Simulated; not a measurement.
# O4Cl2Cd2Bi2, a composed functional: a self-consistent calculation at fixed positions

Program: an electronic-structure code (development build), plane waves with its own PAW datasets. The cell is strained, with displaced atoms. It was generated, and needn't be a real material.

## Input

Lengths are in Å, energies in eV and positions fractional. Keys for the starting density, mixing and convergence are left out.

```yaml
crystal:
  lattice:
    - [7.293526, 0.210101, 0.270774]
    - [0.114626, 4.14992, 0.061053]
    - [-0.952223, 0.054029, 5.819906]
  atoms:
    - { symbol: O, position: [0.860939, 0.260174, 0.499486] }
    - { symbol: O, position: [0.141407, 0.744665, 0.491408] }
    - { symbol: O, position: [0.402011, 0.259393, 0.556105] }
    - { symbol: O, position: [0.594857, 0.737951, 0.453399] }
    - { symbol: Cl, position: [0.824246, 0.745564, 0.031299] }
    - { symbol: Cl, position: [0.18699, 0.229494, 0.976326] }
    - { symbol: Cd, position: [0.924052, 0.741969, 0.661674] }
    - { symbol: Cd, position: [0.09578, 0.237912, 0.328149] }
    - { symbol: Bi, position: [0.60663, 0.248852, 0.315184] }
    - { symbol: Bi, position: [0.416184, 0.747882, 0.689687] }
kpoints:
  mp_grid: { grid: [3, 4, 3], shift: [0.5, 0.5, 0.5] }
magnetization:
  spin_polarized: false
scf:
  occupations: { method: fermi_dirac }
  lower_state_search: "off"
hamiltonian:
  pseudopotentials: { kind: paw }
  xc: { exchange: { rpw86: 0.5, slater: 0.5 }, correlation: lyp }
basis:
  ecutwfc: 420
```

## Result

- Free energy: -45164.9037 eV per cell, -4516.4904 eV per atom (its zero depends on the PAW datasets)
- Energy extrapolated to zero smearing: -45164.9037 eV per cell
- Valence electrons: 108
- k-points at the start of the run: 18
- Spin: not polarised

Electrons near each atom are the smooth valence density's integral over a sphere (radii in Å: O 0.95, Cl 1.28, Cd 1.40, Bi 1.40). The spheres may overlap, only waves up to 11 Å⁻¹ are summed, and the values aren't ionic charges.

| Atom | Electrons |
|---|---|
| O 1 | 5.71 |
| O 2 | 5.68 |
| O 3 | 5.70 |
| O 4 | 5.75 |
| Cl 5 | 6.24 |
| Cl 6 | 6.29 |
| Cd 7 | 18.94 |
| Cd 8 | 18.94 |
| Bi 9 | 12.92 |
| Bi 10 | 12.94 |

Long-wave Fourier components of the smooth valence density, as its integral over the cell times exp(-iG·r), in electrons:

| h k l | d, Å | Re | Im |
|---|---|---|---|
| 1 0 0 | 7.232 | 13.2 | -0.80 |
| 0 0 1 | 5.850 | -37.2 | -0.70 |
| 1 0 -1 | 4.856 | -1.44 | 0.68 |
| 1 0 1 | 4.292 | -1.87 | -1.35 |
| 0 1 0 | 4.144 | -0.37 | 0.06 |
| 1 1 0 | 3.692 | -10.2 | -1.26 |
| 2 0 0 | 3.616 | 16.6 | -2.21 |
| 1 -1 0 | 3.506 | 11.3 | -2.05 |
| 0 1 1 | 3.425 | -35.4 | -2.30 |
| 0 1 -1 | 3.340 | 37.6 | 0.98 |
| 2 0 -1 | 3.265 | 22.7 | -3.71 |
| 1 1 -1 | 3.181 | 4.40 | 0.07 |
| 1 -1 -1 | 3.124 | -4.21 | 2.22 |
| 1 1 1 | 3.066 | -15.1 | -1.29 |

This state isn't known to be the ground state.
